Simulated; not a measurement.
# Pr2Lu2S6, LDA: a self-consistent calculation at fixed positions

Program: an electronic-structure code (development build), plane waves with its own PAW datasets. The cell is a known structure type with other elements put in, at an estimated volume. It was generated, and needn't be a real material.

## Input

Lengths are in Å, energies in eV and positions fractional. Keys for the starting density, mixing and convergence are left out.

```yaml
crystal:
  lattice:
    - [3.905524, 0.0, 0.0]
    - [1.952762, -6.336287, 0.0]
    - [0.0, 0.0, -9.619494]
  atoms:
    - { symbol: Pr, position: [0.74823, 0.50354, 0.75] }
    - { symbol: Pr, position: [0.25177, 0.49646, 0.25] }
    - { symbol: Lu, position: [0.0, 0.0, 0.0] }
    - { symbol: Lu, position: [0.0, 0.0, 0.5] }
    - { symbol: S, position: [0.35622, 0.28756, 0.93766] }
    - { symbol: S, position: [0.64378, 0.71244, 0.43766] }
    - { symbol: S, position: [0.64378, 0.71244, 0.06234] }
    - { symbol: S, position: [0.35622, 0.28756, 0.56234] }
    - { symbol: S, position: [0.08646, 0.82708, 0.75] }
    - { symbol: S, position: [0.91354, 0.17292, 0.25] }
kpoints:
  mp_grid: { grid: [5, 3, 2], shift: [0.5, 0.5, 0.5] }
magnetization:
  spin_polarized: false
scf:
  occupations: { method: fermi_dirac }
  lower_state_search: "off"
hamiltonian:
  pseudopotentials: { kind: paw }
  xc: lda
basis:
  ecutwfc: 420
```

## Result

- Free energy: -47726.7147 eV per cell, -4772.6715 eV per atom (its zero depends on the PAW datasets)
- Energy extrapolated to zero smearing: -47726.1919 eV per cell
- Valence electrons: 112
- k-points at the start of the run: 8
- Spin: not polarised

Electrons near each atom are the smooth valence density's integral over a sphere (radii in Å: Pr 1.40, Lu 1.40, S 1.32). The spheres may overlap, only waves up to 11 Å⁻¹ are summed, and the values aren't ionic charges.

| Atom | Electrons |
|---|---|
| Pr 1 | 10.32 |
| Pr 2 | 10.32 |
| Lu 3 | 22.88 |
| Lu 4 | 22.88 |
| S 5 | 5.31 |
| S 6 | 5.31 |
| S 7 | 5.31 |
| S 8 | 5.31 |
| S 9 | 5.40 |
| S 10 | 5.40 |

Long-wave Fourier components of the smooth valence density, as its integral over the cell times exp(-iG·r), in electrons:

| h k l | d, Å | Re | Im |
|---|---|---|---|
| 0 1 0 | 6.336 | 24.2 | 0.00 |
| 0 1 1 | 5.292 | -1.80 | 0.00 |
| 0 1 -1 | 5.292 | 1.80 | 0.00 |
| 0 0 2 | 4.810 | 27.8 | 0.00 |
| 0 1 2 | 3.831 | 47.6 | 0.00 |
| 0 1 -2 | 3.831 | 47.6 | 0.00 |
| 1 0 0 | 3.732 | 35.2 | 0.00 |
| 1 1 0 | 3.732 | 35.2 | 0.00 |
| 1 0 1 | 3.480 | -5.93 | 0.00 |
| 1 0 -1 | 3.480 | 5.93 | 0.00 |
| 1 1 1 | 3.480 | 5.93 | 0.00 |
| 1 1 -1 | 3.480 | -5.93 | 0.00 |
| 0 2 0 | 3.168 | 33.7 | 0.00 |
| 0 2 1 | 3.009 | -5.73 | 0.00 |

This state isn't known to be the ground state.
